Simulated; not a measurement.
# BiSe2Tl, r2SCAN with spin-orbit coupling: a self-consistent calculation at fixed positions

Program: an electronic-structure code (development build), plane waves with its own PAW datasets. The cell is a known structure type with other elements put in, at an estimated volume. It was generated, and needn't be a real material.

## Input

Lengths are in Å, energies in eV and positions fractional. Keys for the starting density, mixing and convergence are left out.

```yaml
crystal:
  lattice:
    - [1.21465, -4.194531, 0.0]
    - [1.21465, -1.921396, -3.728582]
    - [7.849738, 0.0, 0.0]
  atoms:
    - { symbol: Bi, position: [0.5, 0.5, 0.5] }
    - { symbol: Se, position: [0.75, 0.75, 0.75] }
    - { symbol: Se, position: [0.25, 0.25, 0.25] }
    - { symbol: Tl, position: [0.0, 0.0, 0.0] }
kpoints:
  mp_grid: { grid: [5, 5, 3], shift: [0.0, 0.0, 0.5] }
magnetization:
  noncollinear: true
  spin_orbit: true
scf:
  occupations: { method: fermi_dirac }
hamiltonian:
  pseudopotentials: { kind: paw_fr }
  xc: r2scan
basis:
  ecutwfc: 500
```

## Result

- Free energy: -34754.1419 eV per cell, -8688.5355 eV per atom (its zero depends on the PAW datasets)
- Energy extrapolated to zero smearing: -34754.1337 eV per cell
- Valence electrons: 60
- k-points at the start of the run: 24
- Spin: spinor wavefunctions, with every site's spin moment under 0.01 μB

Electrons near each atom are the smooth valence density's integral over a sphere (radii in Å: Bi 1.40, Se 1.40, Tl 1.40). The spheres may overlap, only waves up to 11 Å⁻¹ are summed, and the values aren't ionic charges.

| Atom | Electrons |
|---|---|
| Bi 1 | 12.62 |
| Se 2 | 14.89 |
| Se 3 | 14.89 |
| Tl 4 | 11.22 |

Long-wave Fourier components of the smooth valence density, as its integral over the cell times exp(-iG·r), in electrons:

| h k l | d, Å | Re | Im |
|---|---|---|---|
| 0 0 1 | 7.434 | -1.67 | 0.00 |
| 1 0 0 | 3.729 | -1.12 | 0.00 |
| 1 1 1 | 3.729 | -1.12 | 0.00 |
| 0 1 0 | 3.729 | -1.12 | 0.00 |
| 0 0 2 | 3.717 | -6.73 | 0.00 |
| 1 0 1 | 3.581 | -6.75 | 0.00 |
| 1 1 0 | 3.581 | -6.74 | 0.00 |
| 0 1 1 | 3.581 | -6.75 | 0.00 |
| 1 0 -1 | 3.130 | 37.8 | 0.00 |
| 1 1 2 | 3.130 | 37.8 | 0.00 |
| 0 1 -1 | 3.130 | 37.8 | 0.00 |
| 0 1 2 | 2.885 | -0.86 | 0.00 |
| 1 0 2 | 2.885 | -0.86 | 0.00 |
| 1 1 -1 | 2.885 | -0.86 | 0.00 |

This state isn't known to be the ground state.
